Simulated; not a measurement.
# Hf2Au, r2SCAN: a self-consistent calculation at fixed positions

Program: an electronic-structure code (development build), plane waves with its own PAW datasets. The cell matches entry 1510176 of the Crystallography Open Database, at 0.997 times its volume per atom.

## Input

Lengths are in Å, energies in eV and positions fractional. Keys for the starting density, mixing and convergence are left out.

```yaml
crystal:
  lattice:
    - [0.0, 3.227773, 0.0]
    - [3.227773, 0.0, 0.0]
    - [1.613887, 1.613887, -5.797234]
  atoms:
    - { symbol: Hf, position: [0.34, 0.34, 0.32] }
    - { symbol: Hf, position: [0.66, 0.66, 0.68] }
    - { symbol: Au, position: [0.0, 0.0, 0.0] }
kpoints:
  mp_grid: { grid: [6, 6, 3], shift: [0.0, 0.0, 0.0] }
magnetization:
  spin_polarized: false
scf:
  occupations: { method: fermi_dirac }
  lower_state_search: "off"
hamiltonian:
  pseudopotentials: { kind: paw }
  xc: r2scan
basis:
  ecutwfc: 500
```

## Result

- Free energy: -44631.0259 eV per cell, -14877.0086 eV per atom (its zero depends on the PAW datasets)
- Energy extrapolated to zero smearing: -44631.0088 eV per cell
- Valence electrons: 71
- k-points at the start of the run: 34
- Spin: not polarised

Electrons near each atom are the smooth valence density's integral over a sphere (radii in Å: Hf 1.40, Au 1.40). The spheres may overlap, only waves up to 11 Å⁻¹ are summed, and the values aren't ionic charges.

| Atom | Electrons |
|---|---|
| Hf 1 | 23.95 |
| Hf 2 | 23.95 |
| Au 3 | 18.05 |

Long-wave Fourier components of the smooth valence density, as its integral over the cell times exp(-iG·r), in electrons:

| h k l | d, Å | Re | Im |
|---|---|---|---|
| 0 0 1 | 5.797 | -3.10 | 0.00 |
| 0 1 1 | 3.110 | -6.89 | 0.00 |
| 1 0 1 | 3.110 | -6.89 | 0.00 |
| 0 1 0 | 3.110 | -6.89 | 0.00 |
| 1 0 0 | 3.110 | -6.89 | 0.00 |
| 0 0 2 | 2.899 | -10.1 | 0.00 |
| 0 1 2 | 2.477 | 39.3 | 0.00 |
| 0 1 -1 | 2.477 | 39.3 | 0.00 |
| 1 0 2 | 2.477 | 39.3 | 0.00 |
| 1 0 -1 | 2.477 | 39.3 | 0.00 |
| 1 1 1 | 2.282 | 36.5 | 0.00 |
| 1 -1 0 | 2.282 | 36.5 | 0.00 |
| 1 1 0 | 2.124 | -3.26 | 0.00 |
| 1 1 2 | 2.124 | -3.26 | 0.00 |

This state isn't known to be the ground state.
